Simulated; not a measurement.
# Pr2Co2C4, a composed functional: a self-consistent calculation at fixed positions

Program: an electronic-structure code (development build), plane waves with its own PAW datasets. The cell is disordered. It was generated, and needn't be a real material.

## Input

Lengths are in Å, energies in eV and positions fractional. Keys for the starting density, mixing and convergence are left out.

```yaml
crystal:
  lattice:
    - [5.604365, 0.676856, 0.029797]
    - [-0.039008, 4.340823, -0.736166]
    - [0.002664, 0.155421, 4.532051]
  atoms:
    - { symbol: Pr, position: [0.929899, 0.451246, 0.15427] }
    - { symbol: Pr, position: [0.37761, 0.474421, 0.665792] }
    - { symbol: Co, position: [0.18162, 0.945357, 0.358596] }
    - { symbol: Co, position: [0.821853, 0.124368, 0.612383] }
    - { symbol: C, position: [0.702004, 0.830549, 0.872902] }
    - { symbol: C, position: [0.616831, 0.114387, 0.246772] }
    - { symbol: C, position: [0.491977, 0.775855, 0.138008] }
    - { symbol: C, position: [0.026554, 0.872136, 0.876059] }
kpoints:
  mp_grid: { grid: [3, 4, 4], shift: [0.0, 0.5, 0.5] }
magnetization:
  spin_polarized: false
scf:
  occupations: { method: fermi_dirac }
  lower_state_search: "off"
hamiltonian:
  pseudopotentials: { kind: paw }
  xc: { exchange: { rpw86: 0.65, slater: 0.35 }, correlation: lda }
basis:
  ecutwfc: 420
```

## Result

- Free energy: -25193.1468 eV per cell, -3149.1433 eV per atom (its zero depends on the PAW datasets)
- Energy extrapolated to zero smearing: -25192.8270 eV per cell
- Valence electrons: 76
- k-points at the start of the run: 24
- Spin: not polarised

Electrons near each atom are the smooth valence density's integral over a sphere (radii in Å: Pr 1.40, Co 1.39, C 1.06). The spheres may overlap, only waves up to 11 Å⁻¹ are summed, and the values aren't ionic charges.

| Atom | Electrons |
|---|---|
| Pr 1 | 10.65 |
| Pr 2 | 10.55 |
| Co 3 | 16.85 |
| Co 4 | 17.19 |
| C 5 | 3.70 |
| C 6 | 3.66 |
| C 7 | 3.75 |
| C 8 | 3.63 |

Long-wave Fourier components of the smooth valence density, as its integral over the cell times exp(-iG·r), in electrons:

| h k l | d, Å | Re | Im |
|---|---|---|---|
| 1 0 0 | 5.610 | 11.5 | 2.07 |
| 0 0 1 | 4.493 | -13.5 | -2.62 |
| 0 1 0 | 4.337 | 14.3 | -3.25 |
| 1 1 0 | 3.631 | 20.8 | -2.31 |
| 1 0 1 | 3.550 | -13.2 | -0.59 |
| 1 0 -1 | 3.465 | 8.30 | 8.32 |
| 0 1 -1 | 3.355 | -19.0 | 12.5 |
| 1 -1 0 | 3.261 | -4.20 | 4.16 |
| 1 1 -1 | 2.969 | -1.49 | -9.14 |
| 0 1 1 | 2.929 | -6.47 | 3.79 |
| 2 0 0 | 2.805 | -9.31 | 5.36 |
| 1 -1 1 | 2.798 | -19.3 | 6.70 |
| 1 1 1 | 2.699 | -33.2 | 4.55 |
| 1 -1 -1 | 2.504 | 16.3 | -8.55 |

This state isn't known to be the ground state.
